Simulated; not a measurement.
# SnTl2As2S6, r2SCAN: a self-consistent calculation at fixed positions

Program: an electronic-structure code (development build), plane waves with its own PAW datasets. The cell is strained, with displaced atoms. It was generated, and needn't be a real material.

## Input

Lengths are in Å, energies in eV and positions fractional. Keys for the starting density, mixing and convergence are left out.

```yaml
crystal:
  lattice:
    - [6.830436, -0.064514, 0.054506]
    - [-3.471089, 6.034304, 0.075886]
    - [0.058455, 0.127724, 7.288997]
  atoms:
    - { symbol: Sn, position: [0.006739, 0.02316, 0.995066] }
    - { symbol: Tl, position: [0.316969, 0.644137, 0.37575] }
    - { symbol: Tl, position: [0.675292, 0.323193, 0.62216] }
    - { symbol: As, position: [0.341937, 0.6607, 0.869236] }
    - { symbol: As, position: [0.679768, 0.355225, 0.059135] }
    - { symbol: S, position: [0.245232, 0.358103, 0.782669] }
    - { symbol: S, position: [0.671346, 0.869722, 0.771975] }
    - { symbol: S, position: [0.128835, 0.820862, 0.785734] }
    - { symbol: S, position: [0.805629, 0.646885, 0.230756] }
    - { symbol: S, position: [0.395439, 0.192379, 0.273191] }
    - { symbol: S, position: [0.866863, 0.222297, 0.230082] }
kpoints:
  mp_grid: { grid: [3, 3, 3], shift: [0.5, 0.0, 0.0] }
magnetization:
  spin_polarized: false
scf:
  occupations: { method: fermi_dirac, width: 0.0709 }
  lower_state_search: "off"
hamiltonian:
  pseudopotentials: { kind: paw }
  xc: r2scan
basis:
  ecutwfc: 500
```

## Result

- Free energy: -44121.3938 eV per cell, -4011.0358 eV per atom (its zero depends on the PAW datasets)
- Energy extrapolated to zero smearing: -44121.3797 eV per cell
- Valence electrons: 106
- k-points at the start of the run: 14
- Spin: not polarised

Electrons near each atom are the smooth valence density's integral over a sphere (radii in Å: Sn 1.40, Tl 1.40, As 1.40, S 1.32). The spheres may overlap, only waves up to 11 Å⁻¹ are summed, and the values aren't ionic charges.

| Atom | Electrons |
|---|---|
| Sn 1 | 12.09 |
| Tl 2 | 11.11 |
| Tl 3 | 11.14 |
| As 4 | 14.72 |
| As 5 | 14.22 |
| S 6 | 5.61 |
| S 7 | 5.48 |
| S 8 | 5.30 |
| S 9 | 5.32 |
| S 10 | 5.25 |
| S 11 | 5.27 |

Long-wave Fourier components of the smooth valence density, as the integral over the cell of the density times exp(-iG·r), in electrons:

| h k l | d, Å | Re | Im |
|---|---|---|---|
| 0 0 1 | 7.285 | 21.7 | 5.01 |
| 0 1 0 | 5.998 | -12.9 | -3.35 |
| 1 -1 0 | 5.984 | -6.69 | 0.56 |
| 1 0 0 | 5.886 | -8.11 | 1.25 |
| 0 1 1 | 4.712 | -1.99 | 0.34 |
| 1 0 1 | 4.650 | 15.8 | 0.23 |
| 1 -1 -1 | 4.631 | 17.3 | -0.93 |
| 1 -1 1 | 4.617 | 1.61 | -1.35 |
| 0 1 -1 | 4.553 | 14.0 | -3.35 |
| 1 0 -1 | 4.510 | 1.12 | 5.94 |
| 0 0 2 | 3.643 | -2.45 | 7.12 |
| 1 -2 0 | 3.480 | 39.2 | 0.18 |
| 1 1 0 | 3.422 | 39.6 | 0.63 |
| 2 -1 0 | 3.414 | 39.1 | -3.53 |

This state isn't known to be the ground state.
